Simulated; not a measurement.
# YbCu4Ga8, PBE: a self-consistent calculation at fixed positions

Program: an electronic-structure code (development build), plane waves with its own PAW datasets. The cell is strained, with displaced atoms. It was generated, and needn't be a real material.

## Input

Lengths are in Å, energies in eV and positions fractional. Keys for the starting density, mixing and convergence are left out.

```yaml
crystal:
  lattice:
    - [-0.084116, 0.033185, 5.143106]
    - [4.214621, -4.249034, 2.473096]
    - [4.391381, 4.341678, -2.614302]
  atoms:
    - { symbol: Yb, position: [0.995308, 0.999143, 0.008506] }
    - { symbol: Cu, position: [0.504108, 0.998616, 0.503347] }
    - { symbol: Cu, position: [0.484467, 0.517094, 0.994106] }
    - { symbol: Cu, position: [0.007649, 0.004494, 0.505429] }
    - { symbol: Cu, position: [0.999074, 0.494983, 0.988586] }
    - { symbol: Ga, position: [0.01127, 0.345855, 0.347573] }
    - { symbol: Ga, position: [0.359587, 0.664522, 0.355841] }
    - { symbol: Ga, position: [0.970552, 0.661607, 0.638066] }
    - { symbol: Ga, position: [0.635234, 0.356923, 0.639919] }
    - { symbol: Ga, position: [0.50357, 0.781078, 0.787327] }
    - { symbol: Ga, position: [0.298722, 0.205081, 0.786659] }
    - { symbol: Ga, position: [0.499625, 0.205303, 0.205369] }
    - { symbol: Ga, position: [0.707225, 0.785791, 0.21822] }
kpoints:
  mp_grid: { grid: [4, 3, 3], shift: [0.5, 0.5, 0.5] }
magnetization:
  spin_polarized: false
scf:
  occupations: { method: fermi_dirac }
  lower_state_search: "off"
hamiltonian:
  pseudopotentials: { kind: paw }
  xc: pbe
basis:
  ecutwfc: 420
```

## Result

- Free energy: -70561.8819 eV per cell, -5427.8371 eV per atom (its zero depends on the PAW datasets)
- Energy extrapolated to zero smearing: -70561.8093 eV per cell
- Valence electrons: 204
- k-points at the start of the run: 18
- Spin: not polarised

Electrons near each atom are the smooth valence density's integral over a sphere (radii in Å: Yb 1.40, Cu 1.40, Ga 1.40). The spheres may overlap, only waves up to 11 Å⁻¹ are summed, and the values aren't ionic charges.

| Atom | Electrons |
|---|---|
| Yb 1 | 22.16 |
| Cu 2 | 19.01 |
| Cu 3 | 18.84 |
| Cu 4 | 18.92 |
| Cu 5 | 18.81 |
| Ga 6 | 12.13 |
| Ga 7 | 12.20 |
| Ga 8 | 12.18 |
| Ga 9 | 12.15 |
| Ga 10 | 12.40 |
| Ga 11 | 12.35 |
| Ga 12 | 12.31 |
| Ga 13 | 12.37 |

Long-wave Fourier components of the smooth valence density, as its integral over the cell times exp(-iG·r), in electrons:

| h k l | d, Å | Re | Im |
|---|---|---|---|
| 0 0 1 | 6.157 | 3.42 | 0.96 |
| 0 1 0 | 6.024 | 6.89 | 2.70 |
| 1 0 -1 | 4.478 | 3.58 | -0.13 |
| 1 0 0 | 4.442 | -0.49 | 0.00 |
| 1 1 -1 | 4.389 | 3.98 | 2.50 |
| 1 1 0 | 4.350 | 0.22 | -3.02 |
| 0 1 -1 | 4.311 | -28.9 | 2.23 |
| 0 1 1 | 4.301 | -29.6 | -2.50 |
| 1 0 -2 | 3.134 | 11.9 | -0.62 |
| 1 -1 -1 | 3.117 | 7.85 | 2.70 |
| 1 -1 0 | 3.106 | 15.3 | 2.45 |
| 1 1 -2 | 3.105 | 12.5 | 4.02 |
| 1 0 1 | 3.097 | 11.6 | -2.77 |
| 0 0 2 | 3.078 | 34.0 | -0.96 |

This state isn't known to be the ground state.
